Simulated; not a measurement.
# ReO2Ca2I2, a composed functional: a self-consistent calculation at fixed positions

Program: an electronic-structure code (development build), plane waves with its own PAW datasets. The cell is a known structure type with other elements put in, then strained and with its atoms displaced. It was generated, and needn't be a real material.

## Input

Lengths are in Å, energies in eV and positions fractional. Keys for the starting density, mixing and convergence are left out.

```yaml
crystal:
  lattice:
    - [-0.010877, 3.999958, 0.110469]
    - [4.289389, -0.010877, 0.06791]
    - [2.00773, 1.780589, -7.874295]
  atoms:
    - { symbol: Re, position: [0.98158, 0.01888, 0.000406] }
    - { symbol: O, position: [0.47992, 0.020742, 0.967896] }
    - { symbol: O, position: [0.020996, 0.530301, 0.973702] }
    - { symbol: Ca, position: [0.373963, 0.364441, 0.205983] }
    - { symbol: Ca, position: [0.584545, 0.635276, 0.777384] }
    - { symbol: I, position: [0.188176, 0.16426, 0.639569] }
    - { symbol: I, position: [0.838593, 0.797298, 0.370354] }
kpoints:
  mp_grid: { grid: [3, 3, 1], shift: [0, 0, 0] }
magnetization:
  spin_polarized: false
scf:
  occupations: { method: fermi_dirac, width: 0.1251 }
hamiltonian:
  pseudopotentials: { kind: paw }
  xc:
    exchange: pbe
    correlation: pbe
    exx: { coeff: 0.343, omega: 0.212 }
basis:
  ecutwfc: 420
```

## Result

The hybrid ran on the mesh above. Its free energy and density were then corrected to a 5×4×3 mesh, by adding the change that a PBE run showed between the two meshes.

- Free energy: -30681.8554 eV per cell, -4383.1222 eV per atom (its zero depends on the PAW datasets)
- Valence electrons: 81
- k-points at the start of the run: 5
- Spin: not polarised

Electrons near each atom are the smooth valence density's integral over a sphere (radii in Å: Re 1.40, O 0.95, Ca 1.40, I 1.40). The spheres may overlap, only waves up to 11 Å⁻¹ are summed, and the values aren't ionic charges.

| Atom | Electrons |
|---|---|
| Re 1 | 13.81 |
| O 2 | 5.77 |
| O 3 | 5.70 |
| Ca 4 | 8.38 |
| Ca 5 | 8.44 |
| I 6 | 15.27 |
| I 7 | 15.22 |

Long-wave Fourier components of the smooth valence density, as its integral over the cell times exp(-iG·r), in electrons:

| h k l | d, Å | Re | Im |
|---|---|---|---|
| 0 0 1 | 7.951 | 8.37 | 2.95 |
| 0 1 0 | 4.174 | 11.8 | 0.27 |
| 0 1 1 | 4.106 | 8.78 | -0.54 |
| 0 0 2 | 3.976 | 4.86 | 2.50 |
| 1 0 0 | 3.926 | 10.9 | -2.47 |
| 1 0 1 | 3.826 | 9.06 | -3.26 |
| 0 1 -1 | 3.388 | -4.65 | -4.51 |
| 0 1 2 | 3.282 | -9.01 | -1.49 |
| 1 0 -1 | 3.278 | -7.30 | 1.62 |
| 1 0 2 | 3.110 | -5.45 | 3.53 |
| 1 -1 0 | 2.933 | 29.1 | -2.12 |
| 1 1 1 | 2.913 | 29.5 | 1.86 |
| 1 1 0 | 2.792 | -12.1 | 1.01 |
| 1 -1 -1 | 2.768 | -8.55 | 4.36 |

This state isn't known to be the ground state.
